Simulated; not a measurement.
# Bi2As4Br2Sr2, PBE: a self-consistent calculation at fixed positions

Program: an electronic-structure code (development build), plane waves with its own PAW datasets. The cell is a known structure type with other elements put in, then strained and with its atoms displaced. It was generated, and needn't be a real material.

## Input

Lengths are in Å, energies in eV and positions fractional. Keys for the starting density, mixing and convergence are left out.

```yaml
crystal:
  lattice:
    - [6.195947, 0.033543, 0.012879]
    - [3.060681, -7.001646, 0.075442]
    - [-0.012608, 0.060757, -6.087737]
  atoms:
    - { symbol: Bi, position: [0.069711, 0.829111, 0.770147] }
    - { symbol: Bi, position: [0.871988, 0.182633, 0.211182] }
    - { symbol: As, position: [0.193379, 0.005078, 0.98169] }
    - { symbol: As, position: [0.76396, 0.989827, 0.547972] }
    - { symbol: As, position: [0.767289, 0.986936, 0.98506] }
    - { symbol: As, position: [0.236613, 0.021167, 0.487014] }
    - { symbol: Br, position: [0.773766, 0.507826, 0.735606] }
    - { symbol: Br, position: [0.260291, 0.454073, 0.245892] }
    - { symbol: Sr, position: [0.398866, 0.228608, 0.764204] }
    - { symbol: Sr, position: [0.595933, 0.789541, 0.236733] }
kpoints:
  mp_grid: { grid: [3, 3, 3], shift: [0.5, 0.0, 0.5] }
magnetization:
  spin_polarized: false
scf:
  occupations: { method: fermi_dirac }
  lower_state_search: "off"
hamiltonian:
  pseudopotentials: { kind: paw }
  xc: pbe
basis:
  ecutwfc: 420
```

## Result

- Free energy: -56865.9152 eV per cell, -5686.5915 eV per atom (its zero depends on the PAW datasets)
- Energy extrapolated to zero smearing: -56865.8477 eV per cell
- Valence electrons: 124
- k-points at the start of the run: 14
- Spin: not polarised

Electrons near each atom are the smooth valence density's integral over a sphere (radii in Å: Bi 1.40, As 1.40, Br 1.40, Sr 1.40). The spheres may overlap, only waves up to 11 Å⁻¹ are summed, and the values aren't ionic charges.

| Atom | Electrons |
|---|---|
| Bi 1 | 13.69 |
| Bi 2 | 13.22 |
| As 3 | 14.85 |
| As 4 | 14.56 |
| As 5 | 15.03 |
| As 6 | 14.19 |
| Br 7 | 6.04 |
| Br 8 | 6.04 |
| Sr 9 | 8.29 |
| Sr 10 | 8.23 |

Long-wave Fourier components of the smooth valence density, as its integral over the cell times exp(-iG·r), in electrons:

| h k l | d, Å | Re | Im |
|---|---|---|---|
| 0 1 0 | 7.017 | 57.9 | -2.31 |
| 0 0 1 | 6.087 | 5.99 | 6.01 |
| 1 0 0 | 5.691 | 15.7 | 4.04 |
| 1 1 0 | 5.645 | 11.9 | 4.23 |
| 0 1 -1 | 4.644 | 11.0 | -4.96 |
| 0 1 1 | 4.553 | -5.23 | 5.31 |
| 1 0 1 | 4.165 | 11.0 | 6.09 |
| 1 1 -1 | 4.164 | 20.7 | 1.82 |
| 1 0 -1 | 4.148 | -0.19 | -2.34 |
| 1 1 1 | 4.115 | -6.62 | 1.47 |
| 1 -1 0 | 3.753 | 13.2 | 0.27 |
| 1 2 0 | 3.714 | 8.48 | 0.40 |
| 0 2 0 | 3.509 | 29.2 | 3.26 |
| 1 -1 1 | 3.214 | 29.5 | 5.74 |

This state isn't known to be the ground state.
